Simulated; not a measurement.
# K2OsCl6, r2SCAN: a self-consistent calculation at fixed positions

Program: an electronic-structure code (development build), plane waves with its own PAW datasets. The cell is a known structure type with other elements put in, at an estimated volume. It was generated, and needn't be a real material.

## Input

Lengths are in Å, energies in eV and positions fractional. Keys for the starting density, mixing and convergence are left out.

```yaml
crystal:
  lattice:
    - [0.0, 4.892753, 4.892753]
    - [4.892753, 0.0, 4.892753]
    - [4.892753, 4.892753, 0.0]
  atoms:
    - { symbol: K, position: [0.25, 0.25, 0.25] }
    - { symbol: K, position: [0.75, 0.75, 0.75] }
    - { symbol: Os, position: [0.0, 0.0, 0.0] }
    - { symbol: Cl, position: [0.756, 0.244, 0.244] }
    - { symbol: Cl, position: [0.244, 0.756, 0.244] }
    - { symbol: Cl, position: [0.244, 0.756, 0.756] }
    - { symbol: Cl, position: [0.756, 0.244, 0.756] }
    - { symbol: Cl, position: [0.244, 0.244, 0.756] }
    - { symbol: Cl, position: [0.756, 0.756, 0.244] }
kpoints:
  mp_grid: { grid: [3, 3, 3], shift: [0.0, 0.0, 0.0] }
magnetization:
  spin_polarized: false
scf:
  occupations: { method: gaussian, width: 0.2644 }
  lower_state_search: "off"
hamiltonian:
  pseudopotentials: { kind: paw }
  xc: r2scan
basis:
  ecutwfc: 500
```

## Result

- Free energy: -20996.0028 eV per cell, -2332.8892 eV per atom (its zero depends on the PAW datasets)
- Energy extrapolated to zero smearing: -20995.8488 eV per cell
- Valence electrons: 76
- k-points at the start of the run: 4
- Spin: not polarised

Electrons near each atom are the smooth valence density's integral over a sphere (radii in Å: K 1.40, Os 1.40, Cl 1.28). The spheres may overlap, only waves up to 11 Å⁻¹ are summed, and the values aren't ionic charges.

| Atom | Electrons |
|---|---|
| K 1 | 7.79 |
| K 2 | 7.79 |
| Os 3 | 14.68 |
| Cl 4 | 6.23 |
| Cl 5 | 6.23 |
| Cl 6 | 6.23 |
| Cl 7 | 6.23 |
| Cl 8 | 6.23 |
| Cl 9 | 6.23 |

Long-wave Fourier components of the smooth valence density, as its integral over the cell times exp(-iG·r), in electrons:

| h k l | d, Å | Re | Im |
|---|---|---|---|
| 0 0 1 | 5.650 | 14.6 | 0.00 |
| 0 1 0 | 5.650 | 14.6 | 0.00 |
| 1 0 0 | 5.650 | 14.6 | 0.00 |
| 1 1 1 | 5.650 | 14.6 | 0.00 |
| 0 1 1 | 4.893 | 9.65 | 0.00 |
| 1 0 1 | 4.893 | 9.65 | 0.00 |
| 1 1 0 | 4.893 | 9.65 | 0.00 |
| 0 1 -1 | 3.460 | 13.0 | 0.00 |
| 1 0 -1 | 3.460 | 13.0 | 0.00 |
| 1 1 2 | 3.460 | 13.0 | 0.00 |
| 1 -1 0 | 3.460 | 13.0 | 0.00 |
| 1 2 1 | 3.460 | 13.0 | 0.00 |
| 2 1 1 | 3.460 | 13.0 | 0.00 |
| 0 1 2 | 2.950 | 8.56 | 0.00 |

This state isn't known to be the ground state.
